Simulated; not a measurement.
# PbPt3, PBE: a self-consistent calculation at fixed positions

Program: an electronic-structure code (development build), plane waves with its own PAW datasets. The cell matches entry 1523554 of the Crystallography Open Database, at 1.029 times its volume per atom.

## Input

Lengths are in Å, energies in eV and positions fractional. Keys for the starting density, mixing and convergence are left out.

```yaml
crystal:
  lattice:
    - [4.097042, 0.0, 0.0]
    - [0.0, 4.097042, 0.0]
    - [0.0, 0.0, 4.097042]
  atoms:
    - { symbol: Pb, position: [0.0, 0.0, 0.0] }
    - { symbol: Pt, position: [0.0, 0.5, 0.5] }
    - { symbol: Pt, position: [0.5, 0.0, 0.5] }
    - { symbol: Pt, position: [0.5, 0.5, 0.0] }
kpoints:
  mp_grid: { grid: [5, 5, 5], shift: [0.5, 0.5, 0.5] }
magnetization:
  spin_polarized: false
scf:
  occupations: { method: fermi_dirac }
  lower_state_search: "off"
hamiltonian:
  pseudopotentials: { kind: paw }
  xc: pbe
basis:
  ecutwfc: 420
```

## Result

- Free energy: -49475.7432 eV per cell, -12368.9358 eV per atom (its zero depends on the PAW datasets)
- Energy extrapolated to zero smearing: -49475.7233 eV per cell
- Valence electrons: 68
- k-points at the start of the run: 10
- Spin: not polarised

Electrons near each atom are the smooth valence density's integral over a sphere (radii in Å: Pb 1.40, Pt 1.40). The spheres may overlap, only waves up to 11 Å⁻¹ are summed, and the values aren't ionic charges.

| Atom | Electrons |
|---|---|
| Pb 1 | 12.16 |
| Pt 2 | 16.97 |
| Pt 3 | 16.97 |
| Pt 4 | 16.97 |

Long-wave Fourier components of the smooth valence density, as its integral over the cell times exp(-iG·r), in electrons:

| h k l | d, Å | Re | Im |
|---|---|---|---|
| 0 0 1 | 4.097 | -3.93 | 0.00 |
| 0 1 0 | 4.097 | -3.93 | 0.00 |
| 1 0 0 | 4.097 | -3.93 | 0.00 |
| 0 1 1 | 2.897 | -3.32 | 0.00 |
| 0 1 -1 | 2.897 | -3.32 | 0.00 |
| 1 0 1 | 2.897 | -3.32 | 0.00 |
| 1 0 -1 | 2.897 | -3.32 | 0.00 |
| 1 1 0 | 2.897 | -3.32 | 0.00 |
| 1 -1 0 | 2.897 | -3.32 | 0.00 |
| 1 1 1 | 2.365 | 30.4 | 0.00 |
| 1 1 -1 | 2.365 | 30.4 | 0.00 |
| 1 -1 1 | 2.365 | 30.4 | 0.00 |
| 1 -1 -1 | 2.365 | 30.4 | 0.00 |
| 0 0 2 | 2.049 | 24.4 | 0.00 |

This state isn't known to be the ground state.
